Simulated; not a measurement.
# F6Al2, PBEsol: a self-consistent calculation at fixed positions

Program: an electronic-structure code (development build), plane waves with its own PAW datasets. The cell is a known structure type with other elements put in, at an estimated volume. It was generated, and needn't be a real material.

## Input

Lengths are in Å, energies in eV and positions fractional. Keys for the starting density, mixing and convergence are left out.

```yaml
crystal:
  lattice:
    - [2.337488, 4.044952, 0.0]
    - [2.337488, -4.044952, 0.0]
    - [1.52196, 0.0, -4.61549]
  atoms:
    - { symbol: F, position: [0.42689, 0.06951, 0.2248] }
    - { symbol: F, position: [0.93049, 0.57311, 0.7752] }
    - { symbol: F, position: [0.57311, 0.93049, 0.7752] }
    - { symbol: F, position: [0.06951, 0.42689, 0.2248] }
    - { symbol: F, position: [0.2147, 0.2147, 0.7737] }
    - { symbol: F, position: [0.7853, 0.7853, 0.2263] }
    - { symbol: Al, position: [0.1662, 0.8338, 0.0] }
    - { symbol: Al, position: [0.8338, 0.1662, 0.0] }
kpoints:
  mp_grid: { grid: [5, 5, 4], shift: [0.0, 0.0, 0.5] }
magnetization:
  spin_polarized: false
scf:
  occupations: { method: methfessel_paxton, width: 0.1869 }
  lower_state_search: "off"
hamiltonian:
  pseudopotentials: { kind: paw }
  xc: pbesol
basis:
  ecutwfc: 420
```

## Result

- Free energy: -5862.2869 eV per cell, -732.7859 eV per atom (its zero depends on the PAW datasets)
- Energy extrapolated to zero smearing: -5862.2869 eV per cell
- Valence electrons: 48
- k-points at the start of the run: 30
- Spin: not polarised

Electrons near each atom are the smooth valence density's integral over a sphere (radii in Å: F 0.96, Al 1.40). The spheres may overlap, only waves up to 11 Å⁻¹ are summed, and the values aren't ionic charges.

| Atom | Electrons |
|---|---|
| F 1 | 6.78 |
| F 2 | 6.78 |
| F 3 | 6.78 |
| F 4 | 6.78 |
| F 5 | 6.78 |
| F 6 | 6.78 |
| Al 7 | 4.54 |
| Al 8 | 4.54 |

Long-wave Fourier components of the smooth valence density, as the integral over the cell of the density times exp(-iG·r), in electrons:

| h k l | d, Å | Re | Im |
|---|---|---|---|
| 0 0 1 | 4.615 | 8.38 | 0.00 |
| 1 -1 0 | 4.045 | -4.00 | 0.00 |
| 0 1 0 | 3.892 | 3.68 | 0.00 |
| 1 0 0 | 3.892 | 3.68 | 0.00 |
| 0 1 1 | 3.484 | 2.36 | 0.00 |
| 1 0 1 | 3.484 | 2.36 | 0.00 |
| 1 -1 1 | 3.042 | -0.98 | 0.00 |
| 1 -1 -1 | 3.042 | -0.98 | 0.00 |
| 0 1 -1 | 2.640 | -0.52 | 0.00 |
| 1 0 -1 | 2.640 | -0.52 | 0.00 |
| 0 0 2 | 2.308 | -25.9 | 0.00 |
| 1 -2 0 | 2.305 | 1.77 | 0.00 |
| 2 -1 0 | 2.305 | 1.77 | 0.00 |
| 1 1 1 | 2.302 | -0.59 | 0.00 |

This state isn't known to be the ground state.
